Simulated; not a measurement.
# F12K2Nb2, PBE: a self-consistent calculation at fixed positions

Program: an electronic-structure code (development build), plane waves with its own PAW datasets. The cell is a slab in vacuum. It was generated, and needn't be a real material.

## Input

Lengths are in Å, energies in eV and positions fractional. Keys for the starting density, mixing and convergence are left out.

```yaml
crystal:
  lattice:
    - [5.252112, 0.0, 0.0]
    - [-0.002118, -5.15485, 0.0]
    - [0.0, 0.0, 22.75852109]
  atoms:
    - { symbol: F, position: [0.2884, 0.831555, 0.47143784] }
    - { symbol: F, position: [0.135945, 0.274183, 0.37819948] }
    - { symbol: F, position: [0.728381, 0.110159, 0.46972129] }
    - { symbol: F, position: [0.877795, 0.713057, 0.37429035] }
    - { symbol: F, position: [0.746093, 0.829426, 0.68672579] }
    - { symbol: F, position: [0.909505, 0.232999, 0.58684527] }
    - { symbol: F, position: [0.321333, 0.068363, 0.67982591] }
    - { symbol: F, position: [0.143935, 0.692235, 0.59000527] }
    - { symbol: F, position: [0.317947, 0.23738, 0.53073935] }
    - { symbol: F, position: [0.698432, 0.299075, 0.31611302] }
    - { symbol: F, position: [0.732567, 0.662233, 0.53094033] }
    - { symbol: F, position: [0.309507, 0.706508, 0.31327421] }
    - { symbol: K, position: [0.50479, 0.480391, 0.42255396] }
    - { symbol: K, position: [0.526669, 0.43866, 0.63774767] }
    - { symbol: Nb, position: [0.030231, 0.964527, 0.53321081] }
    - { symbol: Nb, position: [0.007942, 0.987104, 0.3160659] }
kpoints:
  mp_grid: { grid: [4, 4, 1], shift: [0.5, 0.0, 0.0] }
magnetization:
  spin_polarized: false
scf:
  occupations: { method: fermi_dirac }
hamiltonian:
  pseudopotentials: { kind: paw }
  xc: pbe
basis:
  ecutwfc: 420
efield:
  axis: 3
  dipole_correction: true
```

## Result

- Free energy: -21882.4855 eV per cell, -1367.6553 eV per atom (its zero depends on the PAW datasets)
- Energy extrapolated to zero smearing: -21882.2229 eV per cell
- Valence electrons: 128
- k-points at the start of the run: 8
- Spin: not polarised

Electrons near each atom are the smooth valence density's integral over a sphere (radii in Å: F 0.96, K 1.40, Nb 1.40). The spheres may overlap, only waves up to 11 Å⁻¹ are summed, and the values aren't ionic charges.

| Atom | Electrons |
|---|---|
| F 1 | 6.66 |
| F 2 | 6.60 |
| F 3 | 6.62 |
| F 4 | 6.61 |
| F 5 | 6.40 |
| F 6 | 6.66 |
| F 7 | 6.42 |
| F 8 | 6.64 |
| F 9 | 6.65 |
| F 10 | 6.59 |
| F 11 | 6.62 |
| F 12 | 6.60 |
| K 13 | 7.89 |
| K 14 | 7.86 |
| Nb 15 | 11.11 |
| Nb 16 | 10.85 |

Long-wave Fourier components of the smooth valence density, as its integral over the cell times exp(-iG·r), in electrons:

| h k l | d, Å | Re | Im |
|---|---|---|---|
| 0 0 1 | 22.759 | -91.7 | -8.71 |
| 0 0 2 | 11.379 | 19.7 | 3.81 |
| 0 0 3 | 7.586 | 20.8 | 10.6 |
| 0 0 4 | 5.690 | -7.80 | -19.0 |
| 1 0 0 | 5.252 | 10.1 | -1.39 |
| 0 1 0 | 5.155 | 11.9 | 2.51 |
| 1 0 1 | 5.118 | -8.67 | -7.02 |
| 1 0 -1 | 5.118 | -7.20 | 10.6 |
| 0 1 1 | 5.027 | -7.24 | 1.18 |
| 0 1 -1 | 5.027 | -6.52 | -2.89 |
| 1 0 2 | 4.769 | 2.46 | 1.88 |
| 1 0 -2 | 4.769 | 3.69 | -6.35 |
| 0 1 2 | 4.696 | -0.26 | -3.73 |
| 0 1 -2 | 4.696 | 0.46 | 1.19 |

This state isn't known to be the ground state.
